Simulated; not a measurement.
# Cu2La2Se2O2, r2SCAN: a self-consistent calculation at fixed positions

Program: an electronic-structure code (development build), plane waves with its own PAW datasets. The cell is strained, with displaced atoms. It was generated, and needn't be a real material.

## Input

Lengths are in Å, energies in eV and positions fractional. Keys for the starting density, mixing and convergence are left out.

```yaml
crystal:
  lattice:
    - [4.202443, -0.019219, 0.004589]
    - [-0.019219, 4.157899, -0.042011]
    - [0.009925, -0.090874, 8.793679]
  atoms:
    - { symbol: Cu, position: [0.226445, 0.765168, 0.495433] }
    - { symbol: Cu, position: [0.728142, 0.256681, 0.504748] }
    - { symbol: La, position: [0.230268, 0.248159, 0.137107] }
    - { symbol: La, position: [0.749582, 0.746178, 0.852877] }
    - { symbol: Se, position: [0.298974, 0.250862, 0.669741] }
    - { symbol: Se, position: [0.771103, 0.745087, 0.339482] }
    - { symbol: O, position: [0.253173, 0.723693, 0.009193] }
    - { symbol: O, position: [0.7486, 0.272004, 0.990697] }
kpoints:
  mp_grid: { grid: [4, 4, 2], shift: [0.5, 0.5, 0.5] }
magnetization:
  spin_polarized: true
scf:
  occupations: { method: fermi_dirac }
hamiltonian:
  pseudopotentials: { kind: paw }
  xc: r2scan
basis:
  ecutwfc: 500
```

## Result

- Free energy: -37897.3629 eV per cell, -4737.1704 eV per atom (its zero depends on the PAW datasets)
- Energy extrapolated to zero smearing: -37897.3629 eV per cell
- Valence electrons: 104
- k-points at the start of the run: 16
- Spin: collinear, with every site's spin moment under 0.01 μB

Electrons near each atom are the smooth valence density's integral over a sphere (radii in Å: Cu 1.40, La 1.40, Se 1.40, O 0.95). The spheres may overlap, only waves up to 11 Å⁻¹ are summed, and the values aren't ionic charges.

| Atom | Electrons |
|---|---|
| Cu 1 | 18.50 |
| Cu 2 | 18.54 |
| La 3 | 8.18 |
| La 4 | 8.15 |
| Se 5 | 15.20 |
| Se 6 | 15.22 |
| O 7 | 5.70 |
| O 8 | 5.71 |

Long-wave Fourier components of the smooth valence density, as its integral over the cell times exp(-iG·r), in electrons:

| h k l | d, Å | Re | Im |
|---|---|---|---|
| 0 0 1 | 8.792 | -28.4 | 0.85 |
| 0 0 2 | 4.396 | 28.4 | 0.52 |
| 1 0 0 | 4.202 | -1.45 | 0.56 |
| 0 1 0 | 4.157 | -1.31 | -0.10 |
| 1 0 1 | 3.795 | 11.8 | -6.52 |
| 1 0 -1 | 3.788 | -9.64 | 4.28 |
| 0 1 -1 | 3.788 | -16.6 | -0.91 |
| 0 1 1 | 3.729 | 12.1 | -0.79 |
| 0 1 -2 | 3.052 | 27.6 | 0.81 |
| 1 0 2 | 3.041 | -24.9 | 4.25 |
| 1 0 -2 | 3.034 | 27.1 | -3.46 |
| 0 1 2 | 2.990 | -27.8 | 0.29 |
| 1 -1 0 | 2.969 | -8.52 | -10.6 |
| 1 1 0 | 2.942 | 9.18 | 6.04 |

This state isn't known to be the ground state.
